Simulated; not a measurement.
# YNaSe2, a composed functional: a self-consistent calculation at fixed positions

Program: an electronic-structure code (development build), plane waves with its own PAW datasets. The cell is a known structure type with other elements put in, at an estimated volume. It was generated, and needn't be a real material.

## Input

Lengths are in Å, energies in eV and positions fractional. Keys for the starting density, mixing and convergence are left out.

```yaml
crystal:
  lattice:
    - [4.155948, 0.0, 0.0]
    - [-2.077974, 3.599159, 0.0]
    - [-2.077974, 1.19972, 6.949313]
  atoms:
    - { symbol: "Y", position: [0.5, 0.5, 0.5] }
    - { symbol: Na, position: [0.0, 0.0, 0.0] }
    - { symbol: Se, position: [0.2426, 0.7574, 0.7278] }
    - { symbol: Se, position: [0.7574, 0.2426, 0.2722] }
kpoints:
  mp_grid: { grid: [5, 5, 3], shift: [0.5, 0.5, 0.5] }
magnetization:
  spin_polarized: false
scf:
  occupations: { method: gaussian, width: 0.0485 }
  lower_state_search: "off"
hamiltonian:
  pseudopotentials: { kind: paw }
  xc: { exchange: r2scan, correlation: pbesol }
basis:
  ecutwfc: 500
```

## Result

- Free energy: -16333.5921 eV per cell, -4083.3980 eV per atom (its zero depends on the PAW datasets)
- Energy extrapolated to zero smearing: -16333.5921 eV per cell
- Valence electrons: 52
- k-points at the start of the run: 24
- Spin: not polarised

Electrons near each atom are the smooth valence density's integral over a sphere (radii in Å: Y 1.40, Na 1.40, Se 1.40). The spheres may overlap, only waves up to 11 Å⁻¹ are summed, and the values aren't ionic charges.

| Atom | Electrons |
|---|---|
| Y 1 | 8.73 |
| Na 2 | 8.23 |
| Se 3 | 15.18 |
| Se 4 | 15.18 |

Long-wave Fourier components of the smooth valence density, as its integral over the cell times exp(-iG·r), in electrons:

| h k l | d, Å | Re | Im |
|---|---|---|---|
| 0 0 1 | 6.949 | -5.00 | 0.00 |
| 0 1 0 | 3.547 | 2.08 | 0.00 |
| 1 0 0 | 3.547 | 2.08 | 0.00 |
| 1 -1 -1 | 3.547 | 2.08 | 0.00 |
| 0 0 2 | 3.475 | -9.98 | 0.00 |
| 0 1 1 | 3.402 | -10.7 | 0.00 |
| 1 0 -1 | 3.402 | -10.7 | 0.00 |
| 1 -1 0 | 3.402 | -10.7 | 0.00 |
| 1 0 1 | 2.962 | 33.1 | 0.00 |
| 1 -1 -2 | 2.962 | 33.1 | 0.00 |
| 0 1 -1 | 2.962 | 33.1 | 0.00 |
| 0 1 2 | 2.724 | 6.51 | 0.00 |
| 1 0 -2 | 2.724 | 6.51 | 0.00 |
| 1 -1 1 | 2.724 | 6.51 | 0.00 |

This state isn't known to be the ground state.
